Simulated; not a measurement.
# O3Fe2Rb2, PBE with spin-orbit coupling: a self-consistent calculation at fixed positions

Program: an electronic-structure code (development build), plane waves with its own PAW datasets. The cell is a known structure type with other elements put in, at an estimated volume. It was generated, and needn't be a real material.

## Input

Lengths are in Å, energies in eV and positions fractional. Keys for the starting density, mixing and convergence are left out.

```yaml
crystal:
  lattice:
    - [2.817191, 4.879518, 0.0]
    - [-2.817191, 4.879518, 0.0]
    - [0.0, -3.253009, 4.660142]
  atoms:
    - { symbol: O, position: [0.0, 0.0, 0.5] }
    - { symbol: O, position: [0.5, 0.0, 0.5] }
    - { symbol: O, position: [0.0, 0.5, 0.5] }
    - { symbol: Fe, position: [0.2351, 0.2351, 0.7053], spin: 4, spin_axis: [0.0, -0.57239, 0.81998] }
    - { symbol: Fe, position: [0.7649, 0.7649, 0.2947], spin: -4, spin_axis: [0.0, -0.57239, 0.81998] }
    - { symbol: Rb, position: [0.0, 0.0, 0.0] }
    - { symbol: Rb, position: [0.5, 0.5, 0.5] }
kpoints:
  mp_grid: { grid: [4, 4, 4], shift: [0.0, 0.0, 0.0] }
magnetization:
  noncollinear: true
  spin_orbit: true
scf:
  occupations: { method: methfessel_paxton, width: 0.1745 }
hamiltonian:
  pseudopotentials: { kind: paw_fr }
  xc: pbe
basis:
  ecutwfc: 420
```

## Result

- Free energy: -17197.8313 eV per cell, -2456.8330 eV per atom (its zero depends on the PAW datasets)
- Energy extrapolated to zero smearing: -17197.8344 eV per cell
- Valence electrons: 68
- k-points at the start of the run: 36
- Spin: spinor wavefunctions
- Total spin moment of the cell: about (0.0, 0.0, 0.0) μB

Electrons near each atom are the smooth valence density's integral over a sphere (radii in Å: O 0.95, Fe 1.40, Rb 1.40). The spheres may overlap, only waves up to 11 Å⁻¹ are summed, and the values aren't ionic charges. The spin moments are the program's own, under a smooth weight round each atom that overlaps its neighbours', so an atom can show some of a neighbour's spin and they needn't add up to the total.

| Atom | Electrons | Spin moment (x, y, z), μB |
|---|---|---|
| O 1 | 5.65 | 0.00, 0.00, 0.00 |
| O 2 | 5.65 | 0.00, 0.00, 0.00 |
| O 3 | 5.65 | 0.00, 0.00, 0.00 |
| Fe 4 | 15.92 | 0.00, -3.05, 0.01 |
| Fe 5 | 15.92 | 0.00, 3.05, -0.01 |
| Rb 6 | 7.54 | 0.00, 0.00, 0.00 |
| Rb 7 | 7.54 | 0.00, 0.00, 0.00 |

Long-wave Fourier components of the smooth valence density, as its integral over the cell times exp(-iG·r), in electrons:

| h k l | d, Å | Re | Im |
|---|---|---|---|
| 0 0 1 | 4.660 | -23.9 | 0.00 |
| 0 1 0 | 4.607 | 7.94 | 0.00 |
| 1 0 0 | 4.607 | 7.94 | 0.00 |
| 1 1 -1 | 4.607 | 7.94 | 0.00 |
| 1 1 0 | 4.001 | -19.1 | 0.00 |
| 0 1 -1 | 4.001 | -19.1 | 0.00 |
| 1 0 -1 | 4.001 | -19.1 | 0.00 |
| 0 1 1 | 2.841 | 23.7 | 0.00 |
| 1 0 1 | 2.841 | 23.7 | 0.00 |
| 1 1 -2 | 2.841 | 23.7 | 0.00 |
| 1 2 -1 | 2.817 | 25.2 | 0.00 |
| 2 1 -1 | 2.817 | 25.2 | 0.00 |
| 1 -1 0 | 2.817 | 25.2 | 0.00 |
| 1 1 1 | 2.426 | 12.6 | 0.00 |

This state isn't known to be the ground state.
